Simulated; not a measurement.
# NaO2Rh, HSE06: a self-consistent calculation at fixed positions

Program: an electronic-structure code (development build), plane waves with its own PAW datasets. The cell is strained, with displaced atoms. It was generated, and needn't be a real material.

## Input

Lengths are in Å, energies in eV and positions fractional. Keys for the starting density, mixing and convergence are left out.

```yaml
crystal:
  lattice:
    - [3.173757, -0.004861, 0.01463]
    - [-1.591089, 2.72301, -0.014146]
    - [0.027255, -1.826898, 5.196104]
  atoms:
    - { symbol: Na, position: [0.999134, 0.937887, 0.943431], spin: 0.0 }
    - { symbol: O, position: [0.192378, 0.455566, 0.710889], spin: 0.0 }
    - { symbol: O, position: [0.759524, 0.479106, 0.306405], spin: 0.0 }
    - { symbol: Rh, position: [0.513741, 0.961158, 0.530607], spin: 1.0 }
kpoints:
  mp_grid: { grid: [4, 4, 2], shift: [0, 0, 0] }
magnetization:
  spin_polarized: true
scf:
  occupations: { method: fermi_dirac }
hamiltonian:
  pseudopotentials: { kind: paw }
  xc: hse06
basis:
  ecutwfc: 420
```

## Result

The hybrid ran on the mesh above. Its free energy and density were then corrected to a 7×7×4 mesh, by adding the change that a PBE run showed between the two meshes.

- Free energy: -9024.7160 eV per cell, -2256.1790 eV per atom (its zero depends on the PAW datasets)
- Valence electrons: 38
- k-points at the start of the run: 20
- Spin: collinear, with every site's spin moment under 0.01 μB

Electrons near each atom are the smooth valence density's integral over a sphere (radii in Å: Na 1.40, O 0.95, Rh 1.40). The spheres may overlap, only waves up to 11 Å⁻¹ are summed, and the values aren't ionic charges.

| Atom | Electrons |
|---|---|
| Na 1 | 8.67 |
| O 2 | 5.80 |
| O 3 | 5.60 |
| Rh 4 | 16.53 |

Long-wave Fourier components of the smooth valence density, as the integral over the cell of the density times exp(-iG·r), in electrons:

| h k l | d, Å | Re | Im |
|---|---|---|---|
| 0 0 1 | 5.191 | -9.81 | 5.62 |
| 1 0 0 | 2.699 | -1.55 | 1.08 |
| 1 -1 0 | 2.699 | -4.38 | 0.80 |
| 0 1 -1 | 2.682 | -0.60 | -3.34 |
| 1 -1 1 | 2.598 | 7.00 | -4.05 |
| 0 0 2 | 2.596 | 6.61 | 1.32 |
| 1 0 -1 | 2.578 | 7.26 | -2.80 |
| 0 1 0 | 2.564 | 6.91 | 2.97 |
| 1 0 1 | 2.245 | 19.0 | 0.46 |
| 0 1 -2 | 2.235 | 17.5 | 4.64 |
| 1 -1 -1 | 2.232 | 18.8 | -4.92 |
| 1 -1 2 | 2.070 | 4.01 | 5.67 |
| 1 0 -2 | 2.051 | -0.33 | -4.96 |
| 0 1 1 | 2.044 | -0.79 | 3.62 |

This state isn't known to be the ground state.
